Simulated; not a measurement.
# SrCd2Sb2, a composed functional: a self-consistent calculation at fixed positions

Program: an electronic-structure code (development build), plane waves with its own PAW datasets. The cell is disordered. It was generated, and needn't be a real material.

## Input

Lengths are in Å, energies in eV and positions fractional. Keys for the starting density, mixing and convergence are left out.

```yaml
crystal:
  lattice:
    - [5.546785, -0.205789, 0.129893]
    - [-0.141859, 4.350694, -0.537465]
    - [-0.216871, -0.696646, 6.398292]
  atoms:
    - { symbol: Sr, position: [0.252852, 0.53339, 0.584879] }
    - { symbol: Cd, position: [0.733013, 0.201418, 0.367184] }
    - { symbol: Cd, position: [0.077667, 0.748376, 0.149811] }
    - { symbol: Sb, position: [0.500946, 0.389544, 0.009531] }
    - { symbol: Sb, position: [0.7736, 0.861944, 0.79893] }
kpoints:
  mp_grid: { grid: [3, 4, 3], shift: [0.0, 0.5, 0.0] }
magnetization:
  spin_polarized: false
scf:
  occupations: { method: fermi_dirac }
  lower_state_search: "off"
hamiltonian:
  pseudopotentials: { kind: paw }
  xc: { exchange: r2scan, correlation: pbe }
basis:
  ecutwfc: 500
```

## Result

- Free energy: -33088.3493 eV per cell, -6617.6699 eV per atom (its zero depends on the PAW datasets)
- Energy extrapolated to zero smearing: -33088.3033 eV per cell
- Valence electrons: 80
- k-points at the start of the run: 18
- Spin: not polarised

Electrons near each atom are the smooth valence density's integral over a sphere (radii in Å: Sr 1.40, Cd 1.40, Sb 1.40). The spheres may overlap, only waves up to 11 Å⁻¹ are summed, and the values aren't ionic charges.

| Atom | Electrons |
|---|---|
| Sr 1 | 8.03 |
| Cd 2 | 18.68 |
| Cd 3 | 18.69 |
| Sb 4 | 13.07 |
| Sb 5 | 13.08 |

Long-wave Fourier components of the smooth valence density, as its integral over the cell times exp(-iG·r), in electrons:

| h k l | d, Å | Re | Im |
|---|---|---|---|
| 0 0 1 | 6.269 | 8.58 | -12.3 |
| 1 0 0 | 5.536 | 2.82 | 14.2 |
| 0 1 0 | 4.258 | -2.95 | 3.50 |
| 1 0 -1 | 4.199 | 0.56 | 1.61 |
| 1 0 1 | 4.102 | -2.57 | -14.4 |
| 0 1 -1 | 3.970 | 2.99 | 13.0 |
| 1 -1 0 | 3.506 | -6.31 | -5.91 |
| 1 -1 1 | 3.315 | 0.21 | 4.56 |
| 1 1 0 | 3.259 | 21.8 | 36.3 |
| 0 1 1 | 3.198 | -10.4 | 13.1 |
| 1 1 -1 | 3.145 | -5.83 | 27.7 |
| 0 0 2 | 3.134 | -1.78 | 0.67 |
| 0 1 -2 | 2.856 | -34.5 | -24.8 |
| 1 -1 -1 | 2.856 | 28.5 | -36.8 |

This state isn't known to be the ground state.
